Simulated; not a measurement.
# Cs2Ru2I6, a composed functional: a self-consistent calculation at fixed positions

Program: an electronic-structure code (development build), plane waves with its own PAW datasets. The cell is a known structure type with other elements put in, at an estimated volume. It was generated, and needn't be a real material.

## Input

Lengths are in Å, energies in eV and positions fractional. Keys for the starting density, mixing and convergence are left out.

```yaml
crystal:
  lattice:
    - [8.091956, 0.0, 0.0]
    - [-4.045978, 7.007842, 0.0]
    - [0.0, 0.0, 6.77902]
  atoms:
    - { symbol: Cs, position: [0.3333, 0.6667, 0.75] }
    - { symbol: Cs, position: [0.6666, 0.3333, 0.25] }
    - { symbol: Ru, position: [0.0, 0.0, 0.0] }
    - { symbol: Ru, position: [0.0, 0.0, 0.5] }
    - { symbol: I, position: [0.15948, 0.31895, 0.25] }
    - { symbol: I, position: [0.84053, 0.15948, 0.75] }
    - { symbol: I, position: [0.68105, 0.84053, 0.25] }
    - { symbol: I, position: [0.84052, 0.68105, 0.75] }
    - { symbol: I, position: [0.15947, 0.84052, 0.25] }
    - { symbol: I, position: [0.31895, 0.15947, 0.75] }
kpoints:
  mp_grid: { grid: [3, 3, 3], shift: [0.0, 0.0, 0.0] }
magnetization:
  spin_polarized: false
scf:
  occupations: { method: fermi_dirac }
  lower_state_search: "off"
hamiltonian:
  pseudopotentials: { kind: paw }
  xc:
    exchange: { pbe: { weight: 1.0, kappa: 1.162, mu: 0.1848 } }
    correlation: { pbe: { weight: 1.0, beta: 0.064 } }
basis:
  ecutwfc: 420
```

## Result

- Free energy: -67923.0646 eV per cell, -6792.3065 eV per atom (its zero depends on the PAW datasets)
- Energy extrapolated to zero smearing: -67922.9890 eV per cell
- Valence electrons: 152
- k-points at the start of the run: 8
- Spin: not polarised

Electrons near each atom are the smooth valence density's integral over a sphere (radii in Å: Cs 1.40, Ru 1.40, I 1.40). The spheres may overlap, only waves up to 11 Å⁻¹ are summed, and the values aren't ionic charges.

| Atom | Electrons |
|---|---|
| Cs 1 | 6.69 |
| Cs 2 | 6.69 |
| Ru 3 | 14.90 |
| Ru 4 | 14.90 |
| I 5 | 15.11 |
| I 6 | 15.11 |
| I 7 | 15.11 |
| I 8 | 15.11 |
| I 9 | 15.11 |
| I 10 | 15.11 |

Long-wave Fourier components of the smooth valence density, as its integral over the cell times exp(-iG·r), in electrons:

| h k l | d, Å | Re | Im |
|---|---|---|---|
| 0 1 0 | 7.008 | 42.0 | 0.00 |
| 1 0 0 | 7.008 | 42.0 | 0.00 |
| 1 -1 0 | 7.008 | 42.0 | 0.00 |
| 0 1 1 | 4.872 | 11.5 | 0.00 |
| 0 1 -1 | 4.872 | -11.5 | 0.00 |
| 1 0 1 | 4.872 | -11.5 | 0.00 |
| 1 0 -1 | 4.872 | 11.5 | 0.00 |
| 1 -1 1 | 4.872 | 11.5 | 0.00 |
| 1 -1 -1 | 4.872 | -11.5 | 0.00 |
| 1 1 0 | 4.046 | 8.50 | 0.00 |
| 1 -2 0 | 4.046 | 8.50 | 0.00 |
| 2 -1 0 | 4.046 | 8.50 | 0.01 |
| 0 2 0 | 3.504 | -16.0 | 0.00 |
| 2 0 0 | 3.504 | -16.0 | 0.00 |

This state isn't known to be the ground state.
